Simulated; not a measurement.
# Cs2U2Cu2Se6, PBE: a self-consistent calculation at fixed positions

Program: an electronic-structure code (development build), plane waves with its own PAW datasets. The cell matches entry 4320318 of the Crystallography Open Database, at 1.021 times its volume per atom.

## Input

Lengths are in Å, energies in eV and positions fractional. Keys for the starting density, mixing and convergence are left out.

```yaml
crystal:
  lattice:
    - [4.172828, 0.0, 0.0]
    - [2.086414, -7.947333, 0.0]
    - [0.0, 0.0, -10.792586]
  atoms:
    - { symbol: Cs, position: [0.74208, 0.51584, 0.75] }
    - { symbol: Cs, position: [0.25792, 0.48416, 0.25] }
    - { symbol: U, position: [0.0, 0.0, 0.0] }
    - { symbol: U, position: [0.0, 0.0, 0.5] }
    - { symbol: Cu, position: [0.46548, 0.06904, 0.75] }
    - { symbol: Cu, position: [0.53452, 0.93096, 0.25] }
    - { symbol: Se, position: [0.38121, 0.23758, 0.94283] }
    - { symbol: Se, position: [0.61879, 0.76242, 0.44283] }
    - { symbol: Se, position: [0.61879, 0.76242, 0.05717] }
    - { symbol: Se, position: [0.38121, 0.23758, 0.55717] }
    - { symbol: Se, position: [0.05695, 0.8861, 0.75] }
    - { symbol: Se, position: [0.94305, 0.1139, 0.25] }
kpoints:
  mp_grid: { grid: [5, 3, 2], shift: [0.0, 0.5, 0.0] }
magnetization:
  spin_polarized: false
scf:
  occupations: { method: fermi_dirac }
  lower_state_search: "off"
hamiltonian:
  pseudopotentials: { kind: paw }
  xc: pbe
basis:
  ecutwfc: 420
```

## Result

- Free energy: -85599.7278 eV per cell, -7133.3106 eV per atom (its zero depends on the PAW datasets)
- Energy extrapolated to zero smearing: -85599.3015 eV per cell
- Valence electrons: 180
- k-points at the start of the run: 16
- Spin: not polarised

Electrons near each atom are the smooth valence density's integral over a sphere (radii in Å: Cs 1.40, U 1.40, Cu 1.40, Se 1.40). The spheres may overlap, only waves up to 11 Å⁻¹ are summed, and the values aren't ionic charges.

| Atom | Electrons |
|---|---|
| Cs 1 | 6.69 |
| Cs 2 | 6.69 |
| U 3 | 10.81 |
| U 4 | 10.81 |
| Cu 5 | 18.51 |
| Cu 6 | 18.51 |
| Se 7 | 15.10 |
| Se 8 | 15.10 |
| Se 9 | 15.10 |
| Se 10 | 15.10 |
| Se 11 | 15.16 |
| Se 12 | 15.16 |

Long-wave Fourier components of the smooth valence density, as the integral over the cell of the density times exp(-iG·r), in electrons:

| h k l | d, Å | Re | Im |
|---|---|---|---|
| 0 1 0 | 7.947 | 69.5 | 0.00 |
| 0 1 1 | 6.399 | 14.9 | 0.00 |
| 0 1 -1 | 6.399 | -14.9 | 0.00 |
| 0 0 2 | 5.396 | -12.4 | 0.00 |
| 0 1 2 | 4.464 | -19.1 | 0.00 |
| 0 1 -2 | 4.464 | -19.1 | 0.00 |
| 1 0 0 | 4.036 | -29.8 | 0.00 |
| 1 1 0 | 4.036 | -29.8 | 0.00 |
| 0 2 0 | 3.974 | -1.06 | 0.00 |
| 1 0 1 | 3.780 | 18.7 | 0.00 |
| 1 0 -1 | 3.780 | -18.7 | 0.00 |
| 1 1 1 | 3.780 | -18.7 | 0.00 |
| 1 1 -1 | 3.780 | 18.7 | 0.00 |
| 0 2 1 | 3.729 | 4.03 | 0.00 |

This state isn't known to be the ground state.
